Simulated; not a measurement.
# LiPd2Cr, r2SCAN: a self-consistent calculation at fixed positions

Program: an electronic-structure code (development build), plane waves with its own PAW datasets. The cell is a known structure type with other elements put in, then strained and with its atoms displaced. It was generated, and needn't be a real material.

## Input

Lengths are in Å, energies in eV and positions fractional. Keys for the starting density, mixing and convergence are left out.

```yaml
crystal:
  lattice:
    - [3.642827, -0.023363, -0.035105]
    - [-0.023363, 3.719813, -0.009214]
    - [-0.034434, -0.009038, 3.631213]
  atoms:
    - { symbol: Li, position: [0.443212, 0.487374, 0.948701] }
    - { symbol: Pd, position: [0.990847, 0.496748, 0.484549] }
    - { symbol: Pd, position: [0.50366, 0.019919, 0.479729] }
    - { symbol: Cr, position: [0.030718, 0.013412, 0.01985] }
kpoints:
  mp_grid: { grid: [5, 5, 5], shift: [0.0, 0.0, 0.5] }
magnetization:
  spin_polarized: false
scf:
  occupations: { method: fermi_dirac }
  lower_state_search: "off"
hamiltonian:
  pseudopotentials: { kind: paw }
  xc: r2scan
basis:
  ecutwfc: 500
```

## Result

- Free energy: -17557.5015 eV per cell, -4389.3754 eV per atom (its zero depends on the PAW datasets)
- Energy extrapolated to zero smearing: -17557.3866 eV per cell
- Valence electrons: 53
- k-points at the start of the run: 63
- Spin: not polarised

Electrons near each atom are the smooth valence density's integral over a sphere (radii in Å: Li 1.40, Pd 1.40, Cr 1.40). The spheres may overlap, only waves up to 11 Å⁻¹ are summed, and the values aren't ionic charges.

| Atom | Electrons |
|---|---|
| Li 1 | 3.66 |
| Pd 2 | 17.70 |
| Pd 3 | 17.72 |
| Cr 4 | 13.60 |

Long-wave Fourier components of the smooth valence density, as its integral over the cell times exp(-iG·r), in electrons:

| h k l | d, Å | Re | Im |
|---|---|---|---|
| 0 1 0 | 3.720 | 8.27 | -3.03 |
| 1 0 0 | 3.642 | 8.26 | -1.71 |
| 0 0 1 | 3.631 | -13.9 | -3.60 |
| 1 -1 0 | 2.619 | -10.4 | -1.87 |
| 0 1 -1 | 2.605 | 7.03 | 2.56 |
| 1 0 -1 | 2.596 | 6.53 | -1.73 |
| 0 1 1 | 2.591 | 6.55 | -1.27 |
| 1 1 0 | 2.586 | -10.6 | -0.86 |
| 1 0 1 | 2.547 | 6.61 | -4.17 |
| 1 -1 -1 | 2.134 | 24.7 | -0.66 |
| 1 1 -1 | 2.124 | 24.2 | -3.24 |
| 1 -1 1 | 2.114 | 23.7 | 2.13 |
| 1 1 1 | 2.089 | 23.0 | -0.45 |
| 0 2 0 | 1.860 | 20.3 | -2.14 |

This state isn't known to be the ground state.
